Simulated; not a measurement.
# OsYBa2O6, PBE +U with spin-orbit coupling: a self-consistent calculation at fixed positions

Program: an electronic-structure code (development build), plane waves with its own PAW datasets. The cell is a known structure type with other elements put in, at an estimated volume. It was generated, and needn't be a real material.

## Input

Lengths are in Å, energies in eV and positions fractional. Keys for the starting density, mixing and convergence are left out.

```yaml
crystal:
  lattice:
    - [0.0, 4.21934506, 4.21934506]
    - [4.21934506, 0.0, 4.21934506]
    - [4.21934506, 4.21934506, 0.0]
  atoms:
    - { symbol: Os, position: [0.0, 0.0, 0.0] }
    - { symbol: "Y", position: [0.5, 0.5, 0.5] }
    - { symbol: Ba, position: [0.25, 0.25, 0.25] }
    - { symbol: Ba, position: [0.75, 0.75, 0.75] }
    - { symbol: O, position: [0.764259022, 0.235740978, 0.235740978] }
    - { symbol: O, position: [0.235740978, 0.764259022, 0.764259022] }
    - { symbol: O, position: [0.235740978, 0.764259022, 0.235740978] }
    - { symbol: O, position: [0.764259022, 0.235740978, 0.764259022] }
    - { symbol: O, position: [0.235740978, 0.235740978, 0.764259022] }
    - { symbol: O, position: [0.764259022, 0.764259022, 0.235740978] }
kpoints:
  mp_grid: { grid: [4, 4, 4], shift: [0.0, 0.0, 0.0] }
magnetization:
  noncollinear: true
  spin_orbit: true
scf:
  occupations: { method: fermi_dirac }
hamiltonian:
  pseudopotentials: { kind: paw_fr }
  xc: pbe
  hubbard:
    projectors: all-electron-ortho-atomic
    sites: [{ species: Os, l: d, u: 3.38, j: 0.65 }]
basis:
  ecutwfc: 420
```

## Result

- Free energy: -30583.8129 eV per cell, -3058.3813 eV per atom (its zero depends on the PAW datasets)
- Energy extrapolated to zero smearing: -30583.7421 eV per cell
- Valence electrons: 83
- k-points at the start of the run: 8
- Spin: spinor wavefunctions, with every site's spin moment under 0.01 μB

Electrons near each atom are the smooth valence density's integral over a sphere (radii in Å: Os 1.40, Y 1.40, Ba 1.40, O 0.95). The spheres may overlap, only waves up to 11 Å⁻¹ are summed, and the values aren't ionic charges.

| Atom | Electrons |
|---|---|
| Os 1 | 15.32 |
| Y 2 | 9.18 |
| Ba 3 | 7.35 |
| Ba 4 | 7.35 |
| O 5 | 5.69 |
| O 6 | 5.69 |
| O 7 | 5.69 |
| O 8 | 5.69 |
| O 9 | 5.69 |
| O 10 | 5.69 |

Eigenvalues of the Hubbard occupation matrices (spin and orbital together):

- Os 1 5d: 0.37 0.37 0.42 0.42 0.42 0.42 0.87 0.87 0.87 0.87

Long-wave Fourier components of the smooth valence density, as its integral over the cell times exp(-iG·r), in electrons:

| h k l | d, Å | Re | Im |
|---|---|---|---|
| 0 0 1 | 4.872 | 7.44 | 0.00 |
| 0 1 0 | 4.872 | 7.44 | 0.00 |
| 1 0 0 | 4.872 | 7.44 | 0.00 |
| 1 1 1 | 4.872 | 7.44 | 0.00 |
| 0 1 1 | 4.219 | 18.4 | 0.00 |
| 1 0 1 | 4.219 | 18.4 | 0.00 |
| 1 1 0 | 4.219 | 18.4 | 0.00 |
| 0 1 -1 | 2.983 | 12.1 | 0.00 |
| 1 0 -1 | 2.983 | 12.1 | 0.00 |
| 1 1 2 | 2.983 | 12.1 | 0.00 |
| 1 2 1 | 2.983 | 12.1 | 0.00 |
| 1 -1 0 | 2.983 | 12.1 | 0.00 |
| 2 1 1 | 2.983 | 12.1 | 0.00 |
| 0 1 2 | 2.544 | 2.38 | 0.00 |

A later search on this cell and these settings reached a state 49 meV per atom lower, so the state above isn't the ground state.
